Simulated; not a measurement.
# FeF2, r2SCAN: a self-consistent calculation at fixed positions

Program: an electronic-structure code (development build), plane waves with its own PAW datasets. The cell is a known structure type with other elements put in, then strained and with its atoms displaced. It was generated, and needn't be a real material.

## Input

Lengths are in Å, energies in eV and positions fractional. Keys for the starting density, mixing and convergence are left out.

```yaml
crystal:
  lattice:
    - [-0.006164, 2.515901, 2.499992]
    - [2.517489, -0.010334, 2.504163]
    - [2.516683, 2.519265, -0.009528]
  atoms:
    - { symbol: Fe, position: [0.009782, 0.026566, 0.961122] }
    - { symbol: F, position: [0.245959, 0.233591, 0.25937] }
    - { symbol: F, position: [0.735463, 0.723448, 0.790642] }
kpoints:
  mp_grid: { grid: [6, 6, 6], shift: [0.0, 0.5, 0.0] }
magnetization:
  spin_polarized: false
scf:
  occupations: { method: methfessel_paxton, width: 0.2438 }
  lower_state_search: "off"
hamiltonian:
  pseudopotentials: { kind: paw }
  xc: r2scan
basis:
  ecutwfc: 500
```

## Result

- Free energy: -6103.0431 eV per cell, -2034.3477 eV per atom (its zero depends on the PAW datasets)
- Energy extrapolated to zero smearing: -6103.0442 eV per cell
- Valence electrons: 30
- k-points at the start of the run: 108
- Spin: not polarised

Electrons near each atom are the smooth valence density's integral over a sphere (radii in Å: Fe 1.40, F 0.96). The spheres may overlap, only waves up to 11 Å⁻¹ are summed, and the values aren't ionic charges.

| Atom | Electrons |
|---|---|
| Fe 1 | 15.32 |
| F 2 | 6.73 |
| F 3 | 6.73 |

Long-wave Fourier components of the smooth valence density, as the integral over the cell of the density times exp(-iG·r), in electrons:

| h k l | d, Å | Re | Im |
|---|---|---|---|
| 0 1 0 | 2.912 | 10.7 | -1.91 |
| 0 0 1 | 2.910 | 11.9 | 2.54 |
| 1 0 0 | 2.905 | 10.8 | -0.71 |
| 1 1 1 | 2.896 | 10.8 | 0.17 |
| 1 0 1 | 2.523 | 0.32 | 2.86 |
| 0 1 1 | 2.520 | 0.42 | 1.02 |
| 1 1 0 | 2.507 | 0.34 | -4.22 |
| 1 -1 0 | 1.785 | 14.4 | 0.26 |
| 0 1 -1 | 1.783 | 13.5 | -1.07 |
| 1 1 2 | 1.780 | 14.1 | 1.12 |
| 1 0 -1 | 1.779 | 13.9 | -0.81 |
| 1 2 1 | 1.775 | 14.2 | 0.04 |
| 2 1 1 | 1.773 | 14.3 | 0.31 |
| 1 -1 1 | 1.523 | 6.37 | 2.03 |

This state isn't known to be the ground state. Spin polarisation was switched off, and a magnetic state may lie much lower.
